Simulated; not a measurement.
# O6Ba2MoCo, PBE: a self-consistent calculation at fixed positions

Program: an electronic-structure code (development build), plane waves with its own PAW datasets. The cell is strained, with displaced atoms. It was generated, and needn't be a real material.

## Input

Lengths are in Å, energies in eV and positions fractional. Keys for the starting density, mixing and convergence are left out.

```yaml
crystal:
  lattice:
    - [0.019913, 4.136811, 4.208596]
    - [3.943431, 0.1976, 4.03091]
    - [4.157485, 4.173179, -0.016455]
  atoms:
    - { symbol: O, position: [0.702613, 0.282818, 0.261101] }
    - { symbol: O, position: [0.226807, 0.773133, 0.263007] }
    - { symbol: O, position: [0.256793, 0.734641, 0.743443] }
    - { symbol: O, position: [0.756401, 0.254905, 0.748494] }
    - { symbol: O, position: [0.243521, 0.283255, 0.753954] }
    - { symbol: O, position: [0.719715, 0.758842, 0.264811] }
    - { symbol: Ba, position: [0.237505, 0.249265, 0.279063] }
    - { symbol: Ba, position: [0.740566, 0.740884, 0.777437] }
    - { symbol: Mo, position: [0.501236, 0.502026, 0.485848] }
    - { symbol: Co, position: [0.004091, 0.995281, 0.997552] }
kpoints:
  mp_grid: { grid: [4, 4, 4], shift: [0.5, 0.0, 0.0] }
magnetization:
  spin_polarized: false
scf:
  occupations: { method: fermi_dirac }
  lower_state_search: "off"
hamiltonian:
  pseudopotentials: { kind: paw }
  xc: pbe
basis:
  ecutwfc: 420
```

## Result

- Free energy: -25391.6345 eV per cell, -2539.1635 eV per atom (its zero depends on the PAW datasets)
- Energy extrapolated to zero smearing: -25391.5604 eV per cell
- Valence electrons: 87
- k-points at the start of the run: 32
- Spin: not polarised

Electrons near each atom are the smooth valence density's integral over a sphere (radii in Å: O 0.95, Ba 1.40, Mo 1.40, Co 1.39). The spheres may overlap, only waves up to 11 Å⁻¹ are summed, and the values aren't ionic charges.

| Atom | Electrons |
|---|---|
| O 1 | 5.75 |
| O 2 | 5.66 |
| O 3 | 5.66 |
| O 4 | 5.64 |
| O 5 | 5.65 |
| O 6 | 5.66 |
| Ba 7 | 7.42 |
| Ba 8 | 7.40 |
| Mo 9 | 13.47 |
| Co 10 | 16.61 |

Long-wave Fourier components of the smooth valence density, as its integral over the cell times exp(-iG·r), in electrons:

| h k l | d, Å | Re | Im |
|---|---|---|---|
| 0 0 1 | 4.806 | 2.73 | -0.55 |
| 1 1 1 | 4.780 | 2.75 | -0.29 |
| 1 0 0 | 4.744 | 2.75 | -0.63 |
| 0 1 0 | 4.477 | 2.22 | 0.73 |
| 1 1 0 | 4.122 | 23.5 | -0.67 |
| 1 0 1 | 4.048 | 23.2 | 3.37 |
| 0 1 1 | 4.032 | 23.4 | 0.37 |
| 1 0 -1 | 2.956 | 17.7 | -1.59 |
| 2 1 1 | 2.950 | 17.4 | 1.75 |
| 1 1 2 | 2.945 | 17.2 | -0.69 |
| 0 1 -1 | 2.830 | 16.5 | 1.44 |
| 1 2 1 | 2.814 | 16.8 | 1.06 |
| 1 -1 0 | 2.776 | 16.7 | -0.98 |
| 2 1 0 | 2.526 | 6.57 | -0.15 |

This state isn't known to be the ground state.
